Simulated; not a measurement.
# CsHgBr3, r2SCAN50: a self-consistent calculation at fixed positions

Program: an electronic-structure code (development build), plane waves with its own PAW datasets. The cell is strained, with displaced atoms. It was generated, and needn't be a real material.

## Input

Lengths are in Å, energies in eV and positions fractional. Keys for the starting density, mixing and convergence are left out.

```yaml
crystal:
  lattice:
    - [5.842057, -0.087743, -0.085979]
    - [-0.087743, 5.834485, 0.084474]
    - [-0.085979, 0.084474, 5.79107]
  atoms:
    - { symbol: Cs, position: [0.946069, 0.997104, 0.995586] }
    - { symbol: Hg, position: [0.564995, 0.543602, 0.47132] }
    - { symbol: Br, position: [0.018982, 0.499508, 0.523748] }
    - { symbol: Br, position: [0.446121, 0.998874, 0.508578] }
    - { symbol: Br, position: [0.537551, 0.516146, 0.020199] }
kpoints:
  mp_grid: { grid: [2, 2, 2], shift: [0, 0, 0] }
magnetization:
  spin_polarized: false
scf:
  occupations: { method: fermi_dirac, width: 0.1376 }
hamiltonian:
  pseudopotentials: { kind: paw }
  xc: r2scan50
basis:
  ecutwfc: 500
```

## Result

The hybrid ran on the mesh above. Its free energy and density were then corrected to a 3×3×3 mesh, by adding the change that an r2SCAN run showed between the two meshes.

- Free energy: -27890.0357 eV per cell, -5578.0071 eV per atom (its zero depends on the PAW datasets)
- Valence electrons: 50
- k-points at the start of the run: 8
- Spin: not polarised

Electrons near each atom are the smooth valence density's integral over a sphere (radii in Å: Cs 1.40, Hg 1.40, Br 1.40). The spheres may overlap, only waves up to 11 Å⁻¹ are summed, and the values aren't ionic charges.

| Atom | Electrons |
|---|---|
| Cs 1 | 6.66 |
| Hg 2 | 18.30 |
| Br 3 | 6.08 |
| Br 4 | 6.06 |
| Br 5 | 6.11 |

Long-wave Fourier components of the smooth valence density, as its integral over the cell times exp(-iG·r), in electrons:

| h k l | d, Å | Re | Im |
|---|---|---|---|
| 1 0 0 | 5.838 | -14.9 | 7.76 |
| 0 1 0 | 5.831 | -15.8 | 5.39 |
| 0 0 1 | 5.787 | -16.1 | -2.51 |
| 1 -1 0 | 4.188 | 15.4 | -2.05 |
| 1 0 -1 | 4.171 | 12.4 | -4.99 |
| 0 1 1 | 4.167 | 15.5 | -0.60 |
| 1 1 0 | 4.066 | 11.7 | -10.4 |
| 1 0 1 | 4.052 | 14.9 | 2.24 |
| 0 1 -1 | 4.050 | 13.7 | -6.44 |
| 1 -1 -1 | 3.461 | 1.25 | 6.87 |
| 1 -1 1 | 3.328 | -0.11 | -0.28 |
| 1 1 -1 | 3.328 | 4.60 | 12.2 |
| 1 1 1 | 3.327 | 1.19 | 6.40 |
| 2 0 0 | 2.919 | 17.7 | -7.36 |

This state isn't known to be the ground state.
